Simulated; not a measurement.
# Li3LaBi2, r2SCAN +U with spin-orbit coupling: a self-consistent calculation at fixed positions

Program: an electronic-structure code (development build), plane waves with its own PAW datasets. The cell is strained, with displaced atoms. It was generated, and needn't be a real material.

## Input

Lengths are in Å, energies in eV and positions fractional. Keys for the starting density, mixing and convergence are left out.

```yaml
crystal:
  lattice:
    - [4.622131, -0.020099, 0.015975]
    - [-2.328471, 4.035766, -0.01011]
    - [0.025633, -0.003932, 7.453179]
  atoms:
    - { symbol: Li, position: [0.331374, 0.661339, 0.640379] }
    - { symbol: Li, position: [0.67453, 0.31466, 0.350521] }
    - { symbol: Li, position: [0.990761, 0.973904, 0.505059] }
    - { symbol: La, position: [0.003751, 0.986047, 0.988362] }
    - { symbol: Bi, position: [0.341956, 0.682906, 0.248778] }
    - { symbol: Bi, position: [0.672979, 0.340633, 0.747712] }
kpoints:
  mp_grid: { grid: [5, 5, 3], shift: [0.5, 0.5, 0.5] }
magnetization:
  noncollinear: true
  spin_orbit: true
scf:
  occupations: { method: gaussian, width: 0.0263 }
hamiltonian:
  pseudopotentials: { kind: paw_fr }
  xc: r2scan
  hubbard:
    projectors: all-electron-ortho-atomic
    sites: [{ species: La, l: f, u: 4.52, j: 0.76 }]
basis:
  ecutwfc: 500
```

## Result

- Free energy: -31625.6096 eV per cell, -5270.9349 eV per atom (its zero depends on the PAW datasets)
- Energy extrapolated to zero smearing: -31625.6096 eV per cell
- Valence electrons: 50
- k-points at the start of the run: 38
- Spin: spinor wavefunctions, with every site's spin moment under 0.01 μB

Electrons near each atom are the smooth valence density's integral over a sphere (radii in Å: Li 1.40, La 1.40, Bi 1.40). The spheres may overlap, only waves up to 11 Å⁻¹ are summed, and the values aren't ionic charges.

| Atom | Electrons |
|---|---|
| Li 1 | 2.76 |
| Li 2 | 2.75 |
| Li 3 | 2.50 |
| La 4 | 8.16 |
| Bi 5 | 13.12 |
| Bi 6 | 13.15 |

Eigenvalues of the Hubbard occupation matrices (spin and orbital together):

- La 4 4f: 0.00 0.00 0.00 0.00 0.01 0.01 0.01 0.01 0.01 0.01 0.01 0.01 0.01 0.01

Long-wave Fourier components of the smooth valence density, as its integral over the cell times exp(-iG·r), in electrons:

| h k l | d, Å | Re | Im |
|---|---|---|---|
| 0 0 1 | 7.453 | 2.97 | 0.62 |
| 0 1 0 | 4.026 | -3.89 | 1.47 |
| 1 -1 0 | 4.024 | -5.21 | -0.95 |
| 1 0 0 | 3.994 | -4.54 | 0.51 |
| 0 0 2 | 3.727 | -13.3 | 0.17 |
| 1 -1 1 | 3.550 | 18.0 | 0.78 |
| 0 1 -1 | 3.543 | -9.36 | 1.27 |
| 0 1 1 | 3.541 | 17.9 | -0.69 |
| 1 -1 -1 | 3.531 | -9.01 | -1.54 |
| 1 0 1 | 3.528 | -9.08 | 0.82 |
| 1 0 -1 | 3.512 | 17.5 | -1.52 |
| 1 -1 2 | 2.743 | 15.7 | 0.09 |
| 0 1 -2 | 2.736 | 9.14 | -0.49 |
| 0 1 2 | 2.733 | 15.0 | 1.06 |

This state isn't known to be the ground state.
